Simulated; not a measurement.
# Cs2Sb2F12, PBE: a self-consistent calculation at fixed positions

Program: an electronic-structure code (development build), plane waves with its own PAW datasets. The cell is a slab in vacuum. It was generated, and needn't be a real material.

## Input

Lengths are in Å, energies in eV and positions fractional. Keys for the starting density, mixing and convergence are left out.

```yaml
crystal:
  lattice:
    - [5.467706, 0.0, 0.0]
    - [-0.525216, 5.487348, 0.0]
    - [0.0, 0.0, 27.30295385]
  atoms:
    - { symbol: Cs, position: [0.396193, 0.399105, 0.40967599] }
    - { symbol: Cs, position: [0.282223, 0.290128, 0.606685] }
    - { symbol: Sb, position: [0.005774, 0.020494, 0.31132163] }
    - { symbol: Sb, position: [0.830747, 0.858577, 0.50166849] }
    - { symbol: F, position: [0.866095, 0.175492, 0.36296852] }
    - { symbol: F, position: [0.733975, 0.012141, 0.56354246] }
    - { symbol: F, position: [0.260831, 0.871214, 0.35349513] }
    - { symbol: F, position: [0.093608, 0.750594, 0.54400349] }
    - { symbol: F, position: [0.046447, 0.138886, 0.49193012] }
    - { symbol: F, position: [0.887835, 0.015188, 0.68867837] }
    - { symbol: F, position: [0.966702, 0.710511, 0.4503362] }
    - { symbol: F, position: [0.825194, 0.590523, 0.64292228] }
    - { symbol: F, position: [0.592109, 0.981866, 0.46607639] }
    - { symbol: F, position: [0.436124, 0.840223, 0.66131725] }
    - { symbol: F, position: [0.799641, 0.70777, 0.32633504] }
    - { symbol: F, position: [0.659002, 0.554729, 0.52166002] }
kpoints:
  mp_grid: { grid: [4, 4, 1], shift: [0.0, 0.5, 0.0] }
magnetization:
  spin_polarized: false
scf:
  occupations: { method: gaussian, width: 0.0428 }
  lower_state_search: "off"
hamiltonian:
  pseudopotentials: { kind: paw }
  xc: pbe
efield:
  axis: 3
  dipole_correction: true
  amplitude: -0.108
basis:
  ecutwfc: 420
```

## Result

- Free energy: -34007.0049 eV per cell, -2125.4378 eV per atom (its zero depends on the PAW datasets)
- Energy extrapolated to zero smearing: -34006.9816 eV per cell
- Valence electrons: 132
- k-points at the start of the run: 8
- Spin: not polarised

Electrons near each atom are the smooth valence density's integral over a sphere (radii in Å: Cs 1.40, Sb 1.40, F 0.96). The spheres may overlap, only waves up to 11 Å⁻¹ are summed, and the values aren't ionic charges.

| Atom | Electrons |
|---|---|
| Cs 1 | 6.68 |
| Cs 2 | 6.67 |
| Sb 3 | 13.34 |
| Sb 4 | 14.48 |
| F 5 | 6.74 |
| F 6 | 6.67 |
| F 7 | 6.66 |
| F 8 | 6.69 |
| F 9 | 6.76 |
| F 10 | 6.31 |
| F 11 | 6.79 |
| F 12 | 6.36 |
| F 13 | 6.79 |
| F 14 | 6.36 |
| F 15 | 6.66 |
| F 16 | 6.71 |

Long-wave Fourier components of the smooth valence density, as the integral over the cell of the density times exp(-iG·r), in electrons:

| h k l | d, Å | Re | Im |
|---|---|---|---|
| 0 0 1 | 27.303 | -98.0 | -10.2 |
| 0 0 2 | 13.652 | 29.3 | 7.66 |
| 0 0 3 | 9.101 | 11.7 | 4.43 |
| 0 0 4 | 6.826 | -0.12 | -11.7 |
| 0 1 0 | 5.487 | 32.9 | 22.3 |
| 0 0 5 | 5.461 | -32.7 | 7.17 |
| 1 0 0 | 5.443 | 28.1 | 23.8 |
| 0 1 1 | 5.380 | -22.1 | -26.0 |
| 0 1 -1 | 5.380 | -18.6 | -9.38 |
| 1 0 1 | 5.338 | -19.7 | -31.7 |
| 1 0 -1 | 5.338 | -15.2 | -6.77 |
| 0 1 2 | 5.091 | 1.35 | 16.6 |
| 0 1 -2 | 5.091 | -4.44 | 0.90 |
| 1 0 2 | 5.056 | 1.97 | 21.2 |

This state isn't known to be the ground state.
